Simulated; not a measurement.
# HgClO4, PBE: a self-consistent calculation at fixed positions

Program: an electronic-structure code (development build), plane waves with its own PAW datasets. The cell is a known structure type with other elements put in, at an estimated volume. It was generated, and needn't be a real material.

## Input

Lengths are in Å, energies in eV and positions fractional. Keys for the starting density, mixing and convergence are left out.

```yaml
crystal:
  lattice:
    - [0.0, 3.80033, 3.80033]
    - [3.80033, 0.0, 3.80033]
    - [3.80033, 3.80033, 0.0]
  atoms:
    - { symbol: Hg, position: [0.5, 0.5, 0.5] }
    - { symbol: Cl, position: [0.0, 0.0, 0.0] }
    - { symbol: O, position: [0.127, 0.127, 0.127] }
    - { symbol: O, position: [0.619, 0.127, 0.127] }
    - { symbol: O, position: [0.127, 0.127, 0.619] }
    - { symbol: O, position: [0.127, 0.619, 0.127] }
kpoints:
  mp_grid: { grid: [4, 4, 4], shift: [0.0, 0.0, 0.0] }
magnetization:
  spin_polarized: false
scf:
  occupations: { method: fermi_dirac }
  lower_state_search: "off"
hamiltonian:
  pseudopotentials: { kind: paw }
  xc: pbe
basis:
  ecutwfc: 420
```

## Result

- Free energy: -17149.2609 eV per cell, -2858.2101 eV per atom (its zero depends on the PAW datasets)
- Energy extrapolated to zero smearing: -17149.2179 eV per cell
- Valence electrons: 51
- k-points at the start of the run: 8
- Spin: not polarised

Electrons near each atom are the smooth valence density's integral over a sphere (radii in Å: Hg 1.40, Cl 1.28, O 0.95). The spheres may overlap, only waves up to 11 Å⁻¹ are summed, and the values aren't ionic charges.

| Atom | Electrons |
|---|---|
| Hg 1 | 18.23 |
| Cl 2 | 7.60 |
| O 3 | 5.52 |
| O 4 | 5.52 |
| O 5 | 5.52 |
| O 6 | 5.52 |

Long-wave Fourier components of the smooth valence density, as its integral over the cell times exp(-iG·r), in electrons:

| h k l | d, Å | Re | Im |
|---|---|---|---|
| 0 0 1 | 4.388 | -4.05 | -7.61 |
| 0 1 0 | 4.388 | -4.05 | -7.61 |
| 1 0 0 | 4.388 | -4.05 | -7.61 |
| 1 1 1 | 4.388 | -4.05 | 7.61 |
| 0 1 1 | 3.800 | 18.2 | 0.00 |
| 1 0 1 | 3.800 | 18.2 | 0.00 |
| 1 1 0 | 3.800 | 18.2 | 0.00 |
| 0 1 -1 | 2.687 | 13.7 | 0.00 |
| 1 0 -1 | 2.687 | 13.7 | 0.00 |
| 1 1 2 | 2.687 | 13.7 | 0.00 |
| 1 -1 0 | 2.687 | 13.7 | 0.00 |
| 1 2 1 | 2.687 | 13.7 | 0.00 |
| 2 1 1 | 2.687 | 13.7 | 0.00 |
| 0 1 2 | 2.292 | -12.7 | -4.97 |

This state isn't known to be the ground state.
